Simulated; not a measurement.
# SeC, a composed functional: a self-consistent calculation at fixed positions

Program: an electronic-structure code (development build), plane waves with its own PAW datasets. The cell is a known structure type with other elements put in, at an estimated volume. It was generated, and needn't be a real material.

## Input

Lengths are in Å, energies in eV and positions fractional. Keys for the starting density, mixing and convergence are left out.

```yaml
crystal:
  lattice:
    - [0.0, 2.429601, 2.429601]
    - [2.429601, 0.0, 2.429601]
    - [2.429601, 2.429601, 0.0]
  atoms:
    - { symbol: Se, position: [0.5, 0.5, 0.5] }
    - { symbol: C, position: [0.0, 0.0, 0.0] }
kpoints:
  mp_grid: { grid: [6, 6, 6], shift: [0.0, 0.0, 0.0] }
magnetization:
  spin_polarized: false
scf:
  occupations: { method: fermi_dirac, width: 0.0397 }
  lower_state_search: "off"
hamiltonian:
  pseudopotentials: { kind: paw }
  xc:
    exchange: { pbe: { weight: 1.0, kappa: 1.135, mu: 0.1512 } }
    correlation: { pbe: { weight: 1.0, beta: 0.0809 } }
basis:
  ecutwfc: 420
```

## Result

- Free energy: -5674.7851 eV per cell, -2837.3925 eV per atom (its zero depends on the PAW datasets)
- Energy extrapolated to zero smearing: -5674.7788 eV per cell
- Valence electrons: 20
- k-points at the start of the run: 16
- Spin: not polarised

Electrons near each atom are the smooth valence density's integral over a sphere (radii in Å: Se 1.40, C 1.06). The spheres may overlap, only waves up to 11 Å⁻¹ are summed, and the values aren't ionic charges.

| Atom | Electrons |
|---|---|
| Se 1 | 14.78 |
| C 2 | 3.22 |

Long-wave Fourier components of the smooth valence density, as its integral over the cell times exp(-iG·r), in electrons:

| h k l | d, Å | Re | Im |
|---|---|---|---|
| 0 0 1 | 2.805 | -8.25 | 0.00 |
| 0 1 0 | 2.805 | -8.25 | 0.00 |
| 1 0 0 | 2.805 | -8.25 | 0.00 |
| 1 1 1 | 2.805 | -8.25 | 0.00 |
| 0 1 1 | 2.430 | 10.9 | 0.00 |
| 1 0 1 | 2.430 | 10.9 | 0.00 |
| 1 1 0 | 2.430 | 10.9 | 0.00 |
| 0 1 -1 | 1.718 | 7.28 | 0.00 |
| 1 0 -1 | 1.718 | 7.28 | 0.00 |
| 1 1 2 | 1.718 | 7.28 | 0.00 |
| 1 2 1 | 1.718 | 7.28 | 0.00 |
| 1 -1 0 | 1.718 | 7.28 | 0.00 |
| 2 1 1 | 1.718 | 7.28 | 0.00 |
| 0 1 2 | 1.465 | -5.15 | 0.00 |

This state isn't known to be the ground state.
